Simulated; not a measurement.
# AuGd, r2SCAN: a self-consistent calculation at fixed positions

Program: an electronic-structure code (development build), plane waves with its own PAW datasets. The cell matches entry 1510156 of the Crystallography Open Database, at 1.046 times its volume per atom.

## Input

Lengths are in Å, energies in eV and positions fractional. Keys for the starting density, mixing and convergence are left out.

```yaml
crystal:
  lattice:
    - [3.646687, 0.0, 0.0]
    - [0.0, 3.646687, 0.0]
    - [0.0, 0.0, 3.646687]
  atoms:
    - { symbol: Au, position: [0.0, 0.0, 0.0] }
    - { symbol: Gd, position: [0.5, 0.5, 0.5] }
kpoints:
  mp_grid: { grid: [5, 5, 5], shift: [0.5, 0.5, 0.5] }
magnetization:
  spin_polarized: false
scf:
  occupations: { method: fermi_dirac }
  lower_state_search: standard
hamiltonian:
  pseudopotentials: { kind: paw }
  xc: r2scan
basis:
  ecutwfc: 500
```

## Result

- Free energy: -22503.6532 eV per cell, -11251.8266 eV per atom (its zero depends on the PAW datasets)
- Energy extrapolated to zero smearing: -22503.5952 eV per cell
- Valence electrons: 37
- k-points at the start of the run: 63 (the crystal's symmetry wasn't imposed)
- Spin: not polarised

Electrons near each atom are the smooth valence density's integral over a sphere (radii in Å: Au 1.40, Gd 1.40). The spheres may overlap, only waves up to 11 Å⁻¹ are summed, and the values aren't ionic charges.

| Atom | Electrons |
|---|---|
| Au 1 | 17.89 |
| Gd 2 | 15.86 |

Long-wave Fourier components of the smooth valence density, as its integral over the cell times exp(-iG·r), in electrons:

| h k l | d, Å | Re | Im |
|---|---|---|---|
| 0 0 1 | 3.647 | 1.47 | 0.00 |
| 0 1 0 | 3.647 | 1.47 | 0.00 |
| 1 0 0 | 3.647 | 1.47 | 0.00 |
| 0 1 1 | 2.579 | 19.2 | 0.00 |
| 0 1 -1 | 2.579 | 19.2 | 0.00 |
| 1 0 1 | 2.579 | 19.2 | 0.00 |
| 1 0 -1 | 2.579 | 19.2 | 0.00 |
| 1 1 0 | 2.579 | 19.2 | 0.00 |
| 1 -1 0 | 2.579 | 19.2 | 0.00 |
| 1 1 1 | 2.105 | 0.32 | 0.00 |
| 1 1 -1 | 2.105 | 0.32 | 0.00 |
| 1 -1 1 | 2.105 | 0.32 | 0.00 |
| 1 -1 -1 | 2.105 | 0.32 | 0.00 |
| 0 0 2 | 1.823 | 11.6 | 0.00 |

This state isn't known to be the ground state.
